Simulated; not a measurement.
# Cl, PBE: a self-consistent calculation at fixed positions

Program: an electronic-structure code (development build), plane waves with its own PAW datasets. The system is an isolated atom, molecule or cluster in a periodic box.

## Input

Lengths are in Å, energies in eV and positions fractional. Keys for the starting density, mixing and convergence are left out.

```yaml
crystal:
  lattice:
    - [8.803048, 0.0, 0.0]
    - [0.0, 8.755499, 0.0]
    - [0.0, 0.0, 11.692261]
  atoms:
    - { symbol: Cl, position: [0.995535, 0.443285, 0.35678] }
kpoints:
  mp_grid: { grid: [1, 1, 1], shift: [0.0, 0.0, 0.0] }
magnetization:
  spin_polarized: false
scf:
  occupations: { method: gaussian, width: 0.0769 }
  lower_state_search: "off"
hamiltonian:
  pseudopotentials: { kind: paw }
  xc: pbe
basis:
  ecutwfc: 420
```

## Result

- Free energy: -1077.7716 eV per cell, -1077.7716 eV per atom (its zero depends on the PAW datasets)
- Energy extrapolated to zero smearing: -1077.7308 eV per cell
- Valence electrons: 7
- k-points at the start of the run: 1
- Spin: not polarised

Electrons near each atom are the smooth valence density's integral over a sphere (radii in Å: Cl 1.28). The spheres may overlap, only waves up to 11 Å⁻¹ are summed, and the values aren't ionic charges.

| Atom | Electrons |
|---|---|
| Cl 1 | 5.82 |

Long-wave Fourier components of the smooth valence density, as its integral over the cell times exp(-iG·r), in electrons:

| h k l | d, Å | Re | Im |
|---|---|---|---|
| 0 0 1 | 11.692 | -4.14 | -5.21 |
| 1 0 0 | 8.803 | 6.41 | 0.18 |
| 0 1 0 | 8.755 | -6.00 | -2.23 |
| 1 0 1 | 7.033 | -3.66 | -4.88 |
| 1 0 -1 | 7.033 | -3.93 | 4.67 |
| 0 1 1 | 7.008 | 1.89 | 5.80 |
| 0 1 -1 | 7.008 | 5.22 | -3.15 |
| 1 1 0 | 6.208 | -5.45 | -2.20 |
| 1 -1 0 | 6.208 | -5.56 | 1.89 |
| 0 0 2 | 5.846 | -1.30 | 5.60 |
| 1 1 1 | 5.483 | 1.58 | 5.37 |
| 1 1 -1 | 5.483 | 4.87 | -2.76 |
| 1 -1 1 | 5.483 | 4.71 | 3.03 |
| 1 -1 -1 | 5.483 | 1.88 | -5.27 |

This state isn't known to be the ground state.
